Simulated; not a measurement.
# Ni2F4, a composed functional: a self-consistent calculation at fixed positions

Program: an electronic-structure code (development build), plane waves with its own PAW datasets. The cell is a known structure type with other elements put in, at an estimated volume. It was generated, and needn't be a real material.

## Input

Lengths are in Å, energies in eV and positions fractional. Keys for the starting density, mixing and convergence are left out.

```yaml
crystal:
  lattice:
    - [4.406924, 0.0, 0.0]
    - [0.0, 4.406924, 0.0]
    - [0.0, 0.0, 2.909351]
  atoms:
    - { symbol: Ni, position: [0.0, 0.0, 0.0], spin: 2.0 }
    - { symbol: Ni, position: [0.5, 0.5, 0.5], spin: -2.0 }
    - { symbol: F, position: [0.303, 0.303, 0.0] }
    - { symbol: F, position: [0.197, 0.803, 0.5] }
    - { symbol: F, position: [0.697, 0.697, 0.0] }
    - { symbol: F, position: [0.803, 0.197, 0.5] }
kpoints:
  mp_grid: { grid: [4, 4, 6], shift: [0, 0, 0] }
magnetization:
  spin_polarized: true
scf:
  occupations: { method: fermi_dirac }
hamiltonian:
  pseudopotentials: { kind: paw }
  xc: { exchange: pbe, correlation: pbe, exx: { coeff: 0.228 } }
basis:
  ecutwfc: 420
```

## Result

- Free energy: -14910.9834 eV per cell, -2485.1639 eV per atom (its zero depends on the PAW datasets)
- Energy extrapolated to zero smearing: -14910.9834 eV per cell
- Valence electrons: 64
- k-points at the start of the run: 28
- Spin: collinear
- Total spin moment of the cell: about 0.0 μB

Electrons near each atom are the smooth valence density's integral over a sphere (radii in Å: Ni 1.38, F 0.96). The spheres may overlap, only waves up to 11 Å⁻¹ are summed, and the values aren't ionic charges. The spin moments are the program's own, from other spheres that don't overlap.

| Atom | Electrons | Spin moment, μB |
|---|---|---|
| Ni 1 | 18.48 | 1.70 |
| Ni 2 | 18.48 | -1.70 |
| F 3 | 6.86 | -0.04 |
| F 4 | 6.86 | 0.04 |
| F 5 | 6.86 | -0.04 |
| F 6 | 6.86 | 0.04 |

Long-wave Fourier components of the smooth valence density, as its integral over the cell times exp(-iG·r), in electrons:

| h k l | d, Å | Re | Im |
|---|---|---|---|
| 1 1 0 | 3.116 | 29.7 | 0.00 |
| 1 -1 0 | 3.116 | 29.7 | 0.00 |
| 0 1 1 | 2.428 | 17.8 | 0.00 |
| 0 1 -1 | 2.428 | 17.8 | 0.00 |
| 1 0 1 | 2.428 | 17.8 | 0.00 |
| 1 0 -1 | 2.428 | 17.8 | 0.00 |
| 0 2 0 | 2.204 | 8.77 | 0.00 |
| 2 0 0 | 2.204 | 8.77 | 0.00 |
| 1 1 1 | 2.127 | -15.3 | 0.00 |
| 1 1 -1 | 2.127 | -15.3 | 0.00 |
| 1 -1 1 | 2.127 | 15.3 | 0.00 |
| 1 -1 -1 | 2.127 | 15.3 | 0.00 |
| 1 2 0 | 1.971 | 9.25 | 0.00 |
| 1 -2 0 | 1.971 | -9.25 | 0.00 |

This state isn't known to be the ground state.
